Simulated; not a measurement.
# PdCoO2, B3LYP: a self-consistent calculation at fixed positions

Program: an electronic-structure code (development build), plane waves with its own PAW datasets. The cell matches entry 4515175 of the Crystallography Open Database, at 1.018 times its volume per atom.

## Input

Lengths are in Å, energies in eV and positions fractional. Keys for the starting density, mixing and convergence are left out.

```yaml
crystal:
  lattice:
    - [1.43108, 2.478701, 0.0]
    - [-1.43108, 2.478701, 0.0]
    - [0.0, -1.652467, 5.995949]
  atoms:
    - { symbol: Pd, position: [0.0, 0.0, 0.0], spin: 0.7 }
    - { symbol: Co, position: [0.5, 0.5, 0.5], spin: -2.1 }
    - { symbol: O, position: [0.11215, 0.11215, 0.33645], spin: 0.0 }
    - { symbol: O, position: [0.88785, 0.88785, 0.66355], spin: 0.0 }
  symmetry: { detect: false, time_reversal: true }
kpoints:
  mp_grid: { grid: [4, 4, 2], shift: [0, 0, 0] }
magnetization:
  spin_polarized: true
scf:
  occupations: { method: fermi_dirac, width: 0.0102 }
hamiltonian:
  pseudopotentials: { kind: paw }
  xc: b3lyp
basis:
  ecutwfc: 420
```

## Result

The hybrid ran on the mesh above. Its free energy and density were then corrected to a 7×7×3 mesh, by adding the change that a BLYP run showed between the two meshes.

- Free energy: -13255.1364 eV per cell, -3313.7841 eV per atom (its zero depends on the PAW datasets)
- Valence electrons: 47
- k-points at the start of the run: 20
- Spin: collinear
- Total spin moment of the cell: about -0.3 μB

Electrons near each atom are the smooth valence density's integral over a sphere (radii in Å: Pd 1.40, Co 1.39, O 0.95). The spheres may overlap, only waves up to 11 Å⁻¹ are summed, and the values aren't ionic charges. The spin moments are the program's own, from other spheres that don't overlap.

| Atom | Electrons | Spin moment, μB |
|---|---|---|
| Pd 1 | 17.37 | -0.09 |
| Co 2 | 17.71 | -0.02 |
| O 3 | 5.77 | 0.00 |
| O 4 | 5.77 | 0.00 |

Long-wave Fourier components of the smooth valence density, as its integral over the cell times exp(-iG·r), in electrons:

| h k l | d, Å | Re | Im |
|---|---|---|---|
| 0 0 1 | 5.996 | -5.30 | 0.00 |
| 0 0 2 | 2.998 | 20.0 | 0.00 |
| 0 1 0 | 2.455 | 4.26 | 0.00 |
| 1 0 0 | 2.455 | 4.25 | 0.00 |
| 1 1 -1 | 2.455 | 4.25 | 0.00 |
| 0 1 -1 | 2.390 | 21.4 | 0.00 |
| 1 0 -1 | 2.390 | 21.4 | 0.00 |
| 1 1 0 | 2.390 | 21.4 | 0.00 |
| 0 1 1 | 2.171 | 12.2 | 0.00 |
| 1 0 1 | 2.171 | 12.2 | 0.00 |
| 1 1 -2 | 2.171 | 12.2 | 0.00 |
| 0 1 -2 | 2.041 | -7.80 | 0.00 |
| 1 0 -2 | 2.041 | -7.82 | 0.00 |
| 1 1 1 | 2.041 | -7.82 | 0.00 |

This state isn't known to be the ground state. A hybrid can settle in a wrong state on a partly filled d or f shell, so these values are doubtful.
